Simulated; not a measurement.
# Sb4La4Te4, a composed functional: a self-consistent calculation at fixed positions

Program: an electronic-structure code (development build), plane waves with its own PAW datasets. The cell is a known structure type with other elements put in, at an estimated volume. It was generated, and needn't be a real material.

## Input

Lengths are in Å, energies in eV and positions fractional. Keys for the starting density, mixing and convergence are left out.

```yaml
crystal:
  lattice:
    - [19.060385, 0.0, 0.0]
    - [0.0, 4.356568, 0.0]
    - [0.0, 0.0, 4.370583]
  atoms:
    - { symbol: Sb, position: [0.50068, 0.75, 0.2341] }
    - { symbol: Sb, position: [0.99932, 0.25, 0.7341] }
    - { symbol: Sb, position: [0.00068, 0.75, 0.2659] }
    - { symbol: Sb, position: [0.49932, 0.25, 0.7659] }
    - { symbol: La, position: [0.36143, 0.25, 0.2639] }
    - { symbol: La, position: [0.13857, 0.75, 0.7639] }
    - { symbol: La, position: [0.86143, 0.25, 0.2361] }
    - { symbol: La, position: [0.63857, 0.75, 0.7361] }
    - { symbol: Te, position: [0.18658, 0.25, 0.2639] }
    - { symbol: Te, position: [0.31342, 0.75, 0.7639] }
    - { symbol: Te, position: [0.68658, 0.25, 0.2361] }
    - { symbol: Te, position: [0.81342, 0.75, 0.7361] }
kpoints:
  mp_grid: { grid: [1, 4, 4], shift: [0.0, 0.0, 0.5] }
magnetization:
  spin_polarized: false
scf:
  occupations: { method: fermi_dirac }
  lower_state_search: "off"
hamiltonian:
  pseudopotentials: { kind: paw }
  xc: { exchange: { rpw86: 0.71, pbe: 0.29 }, correlation: lyp }
basis:
  ecutwfc: 420
```

## Result

- Free energy: -79268.6351 eV per cell, -6605.7196 eV per atom (its zero depends on the PAW datasets)
- Energy extrapolated to zero smearing: -79268.5995 eV per cell
- Valence electrons: 168
- k-points at the start of the run: 6
- Spin: not polarised

Electrons near each atom are the smooth valence density's integral over a sphere (radii in Å: Sb 1.40, La 1.40, Te 1.40). The spheres may overlap, only waves up to 11 Å⁻¹ are summed, and the values aren't ionic charges.

| Atom | Electrons |
|---|---|
| Sb 1 | 13.19 |
| Sb 2 | 13.19 |
| Sb 3 | 13.19 |
| Sb 4 | 13.19 |
| La 5 | 8.21 |
| La 6 | 8.21 |
| La 7 | 8.21 |
| La 8 | 8.21 |
| Te 9 | 14.31 |
| Te 10 | 14.31 |
| Te 11 | 14.31 |
| Te 12 | 14.31 |

Long-wave Fourier components of the smooth valence density, as its integral over the cell times exp(-iG·r), in electrons:

| h k l | d, Å | Re | Im |
|---|---|---|---|
| 2 0 0 | 9.530 | 7.53 | 0.00 |
| 4 0 0 | 4.765 | 19.6 | 0.00 |
| 1 0 1 | 4.260 | -4.72 | 0.00 |
| 1 0 -1 | 4.260 | -4.72 | 0.00 |
| 2 0 1 | 3.973 | -10.5 | 0.00 |
| 2 0 -1 | 3.973 | 10.5 | 0.00 |
| 2 1 0 | 3.962 | -9.82 | 0.00 |
| 2 -1 0 | 3.962 | 9.82 | 0.00 |
| 3 0 1 | 3.601 | -2.10 | 0.00 |
| 3 0 -1 | 3.601 | -2.10 | 0.00 |
| 4 0 1 | 3.221 | 33.5 | 0.00 |
| 4 0 -1 | 3.221 | -33.5 | 0.00 |
| 4 1 0 | 3.215 | 34.9 | 0.00 |
| 4 -1 0 | 3.215 | -34.9 | 0.00 |

This state isn't known to be the ground state.
